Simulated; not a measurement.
# Si2Ag2NdKInF3, a composed functional: a self-consistent calculation at fixed positions

Program: an electronic-structure code (development build), plane waves with its own PAW datasets. The cell is a stack of two films. It was generated, and needn't be a real material.

## Input

Lengths are in Å, energies in eV and positions fractional. Keys for the starting density, mixing and convergence are left out.

```yaml
crystal:
  lattice:
    - [4.251789, -0.01057, 0.031697]
    - [-0.01057, 4.044397, -0.040022]
    - [0.076926, -0.097128, 9.934983]
  atoms:
    - { symbol: Si, position: [0.747072, 0.763473, 0.319663] }
    - { symbol: Si, position: [0.744226, 0.758079, 0.068038] }
    - { symbol: Ag, position: [0.25196, 0.778802, 0.446792] }
    - { symbol: Ag, position: [0.731331, 0.260031, 0.457514] }
    - { symbol: Nd, position: [0.235617, 0.265568, 0.188276] }
    - { symbol: K, position: [0.217576, 0.913266, 0.885224] }
    - { symbol: In, position: [0.728311, 0.402875, 0.671059] }
    - { symbol: F, position: [0.228227, 0.409344, 0.680223] }
    - { symbol: F, position: [0.723087, 0.918383, 0.671319] }
    - { symbol: F, position: [0.716167, 0.407193, 0.881005] }
kpoints:
  mp_grid: { grid: [4, 5, 2], shift: [0.0, 0.5, 0.0] }
magnetization:
  spin_polarized: false
scf:
  occupations: { method: fermi_dirac }
  lower_state_search: standard
hamiltonian:
  pseudopotentials: { kind: paw }
  xc: { exchange: r2scan, correlation: pbe }
basis:
  ecutwfc: 500
```

## Result

- Free energy: -33410.5913 eV per cell, -3341.0591 eV per atom (its zero depends on the PAW datasets)
- Energy extrapolated to zero smearing: -33410.4073 eV per cell
- Valence electrons: 103
- k-points at the start of the run: 22
- Spin: not polarised

Electrons near each atom are the smooth valence density's integral over a sphere (radii in Å: Si 1.40, Ag 1.40, Nd 1.40, K 1.40, In 1.40, F 0.96). The spheres may overlap, only waves up to 11 Å⁻¹ are summed, and the values aren't ionic charges.

| Atom | Electrons |
|---|---|
| Si 1 | 3.67 |
| Si 2 | 3.24 |
| Ag 3 | 18.21 |
| Ag 4 | 18.59 |
| Nd 5 | 11.49 |
| K 6 | 7.94 |
| In 7 | 12.09 |
| F 8 | 6.78 |
| F 9 | 6.84 |
| F 10 | 6.75 |

Long-wave Fourier components of the smooth valence density, as its integral over the cell times exp(-iG·r), in electrons:

| h k l | d, Å | Re | Im |
|---|---|---|---|
| 0 0 1 | 9.933 | -28.8 | 5.62 |
| 0 0 2 | 4.966 | 7.58 | 5.49 |
| 1 0 0 | 4.251 | -2.77 | 4.33 |
| 0 1 0 | 4.044 | -6.00 | -10.7 |
| 1 0 1 | 3.930 | -11.3 | -8.64 |
| 1 0 -1 | 3.887 | 16.9 | -5.69 |
| 0 1 -1 | 3.771 | 0.84 | 7.13 |
| 0 1 1 | 3.720 | 2.22 | -5.75 |
| 0 0 3 | 3.311 | -9.03 | -12.8 |
| 1 0 2 | 3.254 | 2.00 | 1.74 |
| 1 0 -2 | 3.206 | -4.53 | 2.39 |
| 0 1 -2 | 3.166 | 15.3 | 0.47 |
| 0 1 2 | 3.106 | -3.81 | 12.9 |
| 1 -1 0 | 2.937 | -19.3 | -9.21 |

This state isn't known to be the ground state.
